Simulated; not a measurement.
# CuO2Be2Br2, PBE0: a self-consistent calculation at fixed positions

Program: an electronic-structure code (development build), plane waves with its own PAW datasets. The cell is a known structure type with other elements put in, at an estimated volume. It was generated, and needn't be a real material.

## Input

Lengths are in Å, energies in eV and positions fractional. Keys for the starting density, mixing and convergence are left out.

```yaml
crystal:
  lattice:
    - [0.0, 3.52485, 0.0]
    - [3.52485, 0.0, 0.0]
    - [1.762425, 1.762425, -7.852001]
  atoms:
    - { symbol: Cu, position: [0.0, 0.0, 0.0] }
    - { symbol: O, position: [0.5, 0.0, 0.0] }
    - { symbol: O, position: [0.0, 0.5, 0.0] }
    - { symbol: Be, position: [0.4097, 0.4097, 0.1806] }
    - { symbol: Be, position: [0.5903, 0.5903, 0.8194] }
    - { symbol: Br, position: [0.1707, 0.1707, 0.6586] }
    - { symbol: Br, position: [0.8293, 0.8293, 0.3414] }
kpoints:
  mp_grid: { grid: [3, 3, 1], shift: [0, 0, 0] }
magnetization:
  spin_polarized: false
scf:
  occupations: { method: fermi_dirac }
hamiltonian:
  pseudopotentials: { kind: paw }
  xc: pbe0
basis:
  ecutwfc: 420
```

## Result

The hybrid ran on the mesh above. Its free energy and density were then corrected to a 5×5×3 mesh, by adding the change that a PBE run showed between the two meshes.

- Free energy: -13510.6958 eV per cell, -1930.0994 eV per atom (its zero depends on the PAW datasets)
- Valence electrons: 49
- k-points at the start of the run: 4
- Spin: not polarised

Electrons near each atom are the smooth valence density's integral over a sphere (radii in Å: Cu 1.40, O 0.95, Be 1.31, Br 1.40). The spheres may overlap, only waves up to 11 Å⁻¹ are summed, and the values aren't ionic charges.

| Atom | Electrons |
|---|---|
| Cu 1 | 20.87 |
| O 2 | 5.82 |
| O 3 | 5.82 |
| Be 4 | 1.08 |
| Be 5 | 1.08 |
| Br 6 | 6.09 |
| Br 7 | 6.09 |

Long-wave Fourier components of the smooth valence density, as its integral over the cell times exp(-iG·r), in electrons:

| h k l | d, Å | Re | Im |
|---|---|---|---|
| 0 0 1 | 7.852 | 24.3 | 0.00 |
| 0 0 2 | 3.926 | 22.0 | 0.00 |
| 0 1 0 | 3.439 | 18.0 | 0.00 |
| 0 1 1 | 3.439 | 18.0 | 0.00 |
| 1 0 0 | 3.439 | 18.0 | 0.00 |
| 1 0 1 | 3.439 | 18.0 | 0.00 |
| 0 1 2 | 2.924 | 8.91 | 0.00 |
| 0 1 -1 | 2.924 | 8.92 | 0.00 |
| 1 0 2 | 2.924 | 8.91 | 0.00 |
| 1 0 -1 | 2.924 | 8.92 | 0.00 |
| 0 0 3 | 2.617 | 25.5 | 0.00 |
| 1 1 1 | 2.492 | 9.28 | 0.00 |
| 1 -1 0 | 2.492 | 9.28 | 0.00 |
| 1 1 0 | 2.376 | 3.76 | 0.00 |

This state isn't known to be the ground state.
